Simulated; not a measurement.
# Nb3FeO, PBE0: a self-consistent calculation at fixed positions

Program: an electronic-structure code (development build), plane waves with its own PAW datasets. The cell is a known structure type with other elements put in, at an estimated volume. It was generated, and needn't be a real material.

## Input

Lengths are in Å, energies in eV and positions fractional. Keys for the starting density, mixing and convergence are left out.

```yaml
crystal:
  lattice:
    - [4.23178745, 0.0, 0.0]
    - [0.0, 4.23178745, 0.0]
    - [0.0, 0.0, 4.23178745]
  atoms:
    - { symbol: Nb, position: [0.5, 0.0, 0.0], spin: 1.0 }
    - { symbol: Nb, position: [0.0, 0.5, 0.0], spin: 1.0 }
    - { symbol: Nb, position: [0.0, 0.0, 0.5], spin: 1.0 }
    - { symbol: Fe, position: [0.5, 0.5, 0.5], spin: 4.0 }
    - { symbol: O, position: [0.0, 0.0, 0.0] }
kpoints:
  mp_grid: { grid: [4, 4, 4], shift: [0, 0, 0] }
magnetization:
  spin_polarized: true
scf:
  occupations: { method: fermi_dirac }
hamiltonian:
  pseudopotentials: { kind: paw }
  xc: pbe0
basis:
  ecutwfc: 420
```

## Result

- Free energy: -18708.5254 eV per cell, -3741.7051 eV per atom (its zero depends on the PAW datasets)
- Energy extrapolated to zero smearing: -18708.5139 eV per cell
- Valence electrons: 61
- k-points at the start of the run: 10
- Spin: collinear
- Total spin moment of the cell: about 3.8 μB

Electrons near each atom are the smooth valence density's integral over a sphere (radii in Å: Nb 1.40, Fe 1.40, O 0.95). The spheres may overlap, only waves up to 11 Å⁻¹ are summed, and the values aren't ionic charges. The spin moments are the program's own, from other spheres that don't overlap.

| Atom | Electrons | Spin moment, μB |
|---|---|---|
| Nb 1 | 11.48 | 0.06 |
| Nb 2 | 11.48 | 0.06 |
| Nb 3 | 11.48 | 0.07 |
| Fe 4 | 15.28 | 3.53 |
| O 5 | 5.95 | 0.03 |

Long-wave Fourier components of the smooth valence density, as its integral over the cell times exp(-iG·r), in electrons:

| h k l | d, Å | Re | Im |
|---|---|---|---|
| 0 0 1 | 4.232 | 0.82 | 0.00 |
| 0 1 0 | 4.232 | 0.82 | 0.00 |
| 1 0 0 | 4.232 | 0.82 | 0.00 |
| 0 1 1 | 2.992 | 8.81 | 0.00 |
| 0 1 -1 | 2.992 | 8.81 | 0.00 |
| 1 0 1 | 2.992 | 8.81 | 0.00 |
| 1 0 -1 | 2.992 | 8.81 | 0.00 |
| 1 1 0 | 2.992 | 8.82 | 0.00 |
| 1 -1 0 | 2.992 | 8.82 | 0.00 |
| 1 1 1 | 2.443 | -21.5 | 0.00 |
| 1 1 -1 | 2.443 | -21.5 | 0.00 |
| 1 -1 1 | 2.443 | -21.5 | 0.00 |
| 1 -1 -1 | 2.443 | -21.5 | 0.00 |
| 0 0 2 | 2.116 | 24.3 | 0.00 |

This state isn't known to be the ground state. A hybrid can settle in a wrong state on a partly filled d or f shell, so these values are doubtful.
